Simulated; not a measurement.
# Au4S8Na4, a composed functional: a self-consistent calculation at fixed positions

Program: an electronic-structure code (development build), plane waves with its own PAW datasets. The cell is a known structure type with other elements put in, then strained and with its atoms displaced. It was generated, and needn't be a real material.

## Input

Lengths are in Å, energies in eV and positions fractional. Keys for the starting density, mixing and convergence are left out.

```yaml
crystal:
  lattice:
    - [6.913761, -0.149145, -0.228359]
    - [-0.178649, 8.283974, -0.100808]
    - [-1.958768, -0.040419, 6.393126]
  atoms:
    - { symbol: Au, position: [0.205013, 0.625658, 0.990952] }
    - { symbol: Au, position: [0.765115, 0.129897, 0.48714] }
    - { symbol: Au, position: [0.773357, 0.35843, 0.996443] }
    - { symbol: Au, position: [0.204841, 0.87568, 0.522089] }
    - { symbol: S, position: [0.42321, 0.81154, 0.280437] }
    - { symbol: S, position: [0.56657, 0.320262, 0.244306] }
    - { symbol: S, position: [0.58641, 0.166834, 0.762962] }
    - { symbol: S, position: [0.420165, 0.659635, 0.779089] }
    - { symbol: Na, position: [0.26673, 0.356878, 0.483816] }
    - { symbol: Na, position: [0.716058, 0.85654, 0.99614] }
    - { symbol: Na, position: [0.712361, 0.612216, 0.515722] }
    - { symbol: Na, position: [0.308445, 0.142009, 0.980159] }
    - { symbol: S, position: [0.974049, 0.581383, 0.195064] }
    - { symbol: S, position: [0.016977, 0.069068, 0.306234] }
    - { symbol: S, position: [0.012005, 0.429925, 0.774051] }
    - { symbol: S, position: [0.999192, 0.936374, 0.723014] }
kpoints:
  mp_grid: { grid: [3, 2, 3], shift: [0.5, 0.5, 0.0] }
magnetization:
  spin_polarized: false
scf:
  occupations: { method: fermi_dirac }
  lower_state_search: "off"
hamiltonian:
  pseudopotentials: { kind: paw }
  xc: { exchange: { rpw86: 0.61, pbe: 0.39 }, correlation: pbe }
basis:
  ecutwfc: 420
```

## Result

- Free energy: -66052.2591 eV per cell, -4128.2662 eV per atom (its zero depends on the PAW datasets)
- Energy extrapolated to zero smearing: -66052.2521 eV per cell
- Valence electrons: 160
- k-points at the start of the run: 9
- Spin: not polarised

Electrons near each atom are the smooth valence density's integral over a sphere (radii in Å: Au 1.40, S 1.32, Na 1.40). The spheres may overlap, only waves up to 11 Å⁻¹ are summed, and the values aren't ionic charges.

| Atom | Electrons |
|---|---|
| Au 1 | 18.00 |
| Au 2 | 17.79 |
| Au 3 | 17.92 |
| Au 4 | 17.87 |
| S 5 | 5.21 |
| S 6 | 5.31 |
| S 7 | 5.39 |
| S 8 | 5.28 |
| Na 9 | 8.21 |
| Na 10 | 8.27 |
| Na 11 | 8.25 |
| Na 12 | 8.34 |
| S 13 | 5.32 |
| S 14 | 5.31 |
| S 15 | 5.35 |
| S 16 | 5.31 |

Long-wave Fourier components of the smooth valence density, as its integral over the cell times exp(-iG·r), in electrons:

| h k l | d, Å | Re | Im |
|---|---|---|---|
| 0 1 0 | 8.276 | -0.27 | -2.50 |
| 1 0 0 | 6.538 | 8.25 | 1.08 |
| 0 0 1 | 6.323 | 0.62 | 3.93 |
| 1 0 -1 | 5.531 | -4.86 | -0.11 |
| 1 -1 0 | 5.257 | -30.1 | -3.81 |
| 0 1 -1 | 5.090 | -24.4 | 0.27 |
| 1 1 0 | 5.012 | 28.2 | 3.87 |
| 0 1 1 | 4.961 | -29.3 | 1.27 |
| 1 -1 -1 | 4.638 | -15.1 | 1.67 |
| 1 1 -1 | 4.561 | -14.0 | 3.11 |
| 0 2 0 | 4.138 | -6.77 | -2.14 |
| 1 0 1 | 3.949 | 1.42 | 1.83 |
| 1 -1 1 | 3.630 | -14.9 | -0.92 |
| 1 -2 0 | 3.577 | 14.2 | -3.99 |

This state isn't known to be the ground state.
